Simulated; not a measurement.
# HgCs2Br6, HSE06: a self-consistent calculation at fixed positions

Program: an electronic-structure code (development build), plane waves with its own PAW datasets. The cell is a known structure type with other elements put in, at an estimated volume. It was generated, and needn't be a real material.

## Input

Lengths are in Å, energies in eV and positions fractional. Keys for the starting density, mixing and convergence are left out.

```yaml
crystal:
  lattice:
    - [0.0, 5.353231, 5.353231]
    - [5.353231, 0.0, 5.353231]
    - [5.353231, 5.353231, 0.0]
  atoms:
    - { symbol: Hg, position: [0.0, 0.0, 0.0] }
    - { symbol: Cs, position: [0.25, 0.25, 0.25] }
    - { symbol: Cs, position: [0.75, 0.75, 0.75] }
    - { symbol: Br, position: [0.77, 0.23, 0.23] }
    - { symbol: Br, position: [0.23, 0.77, 0.23] }
    - { symbol: Br, position: [0.23, 0.77, 0.77] }
    - { symbol: Br, position: [0.77, 0.23, 0.77] }
    - { symbol: Br, position: [0.23, 0.23, 0.77] }
    - { symbol: Br, position: [0.77, 0.77, 0.23] }
kpoints:
  mp_grid: { grid: [2, 2, 2], shift: [0, 0, 0] }
magnetization:
  spin_polarized: false
scf:
  occupations: { method: fermi_dirac }
hamiltonian:
  pseudopotentials: { kind: paw }
  xc: hse06
basis:
  ecutwfc: 420
```

## Result

The hybrid ran on the mesh above. Its free energy and density were then corrected to a 3×3×3 mesh, by adding the change that a PBE run showed between the two meshes.

- Free energy: -41884.7318 eV per cell, -4653.8591 eV per atom (its zero depends on the PAW datasets)
- Valence electrons: 80
- k-points at the start of the run: 3
- Spin: not polarised

Electrons near each atom are the smooth valence density's integral over a sphere (radii in Å: Hg 1.40, Cs 1.40, Br 1.40). The spheres may overlap, only waves up to 11 Å⁻¹ are summed, and the values aren't ionic charges.

| Atom | Electrons |
|---|---|
| Hg 1 | 18.99 |
| Cs 2 | 6.69 |
| Cs 3 | 6.69 |
| Br 4 | 6.13 |
| Br 5 | 6.13 |
| Br 6 | 6.13 |
| Br 7 | 6.13 |
| Br 8 | 6.13 |
| Br 9 | 6.13 |

Long-wave Fourier components of the smooth valence density, as its integral over the cell times exp(-iG·r), in electrons:

| h k l | d, Å | Re | Im |
|---|---|---|---|
| 0 1 0 | 6.181 | 21.8 | 0.00 |
| 1 0 0 | 6.181 | 21.8 | 0.00 |
| 1 1 1 | 6.181 | 21.8 | 0.00 |
| 0 0 1 | 6.181 | 21.8 | 0.00 |
| 0 1 1 | 5.353 | 15.6 | 0.00 |
| 1 0 1 | 5.353 | 15.6 | 0.00 |
| 1 1 0 | 5.353 | 15.6 | 0.00 |
| 1 1 2 | 3.785 | 15.5 | 0.00 |
| 1 2 1 | 3.785 | 15.5 | 0.00 |
| 1 -1 0 | 3.785 | 15.5 | 0.00 |
| 2 1 1 | 3.785 | 15.5 | 0.00 |
| 0 1 -1 | 3.785 | 15.5 | 0.00 |
| 1 0 -1 | 3.785 | 15.5 | 0.00 |
| 1 -1 1 | 3.228 | 12.3 | 0.00 |

This state isn't known to be the ground state.
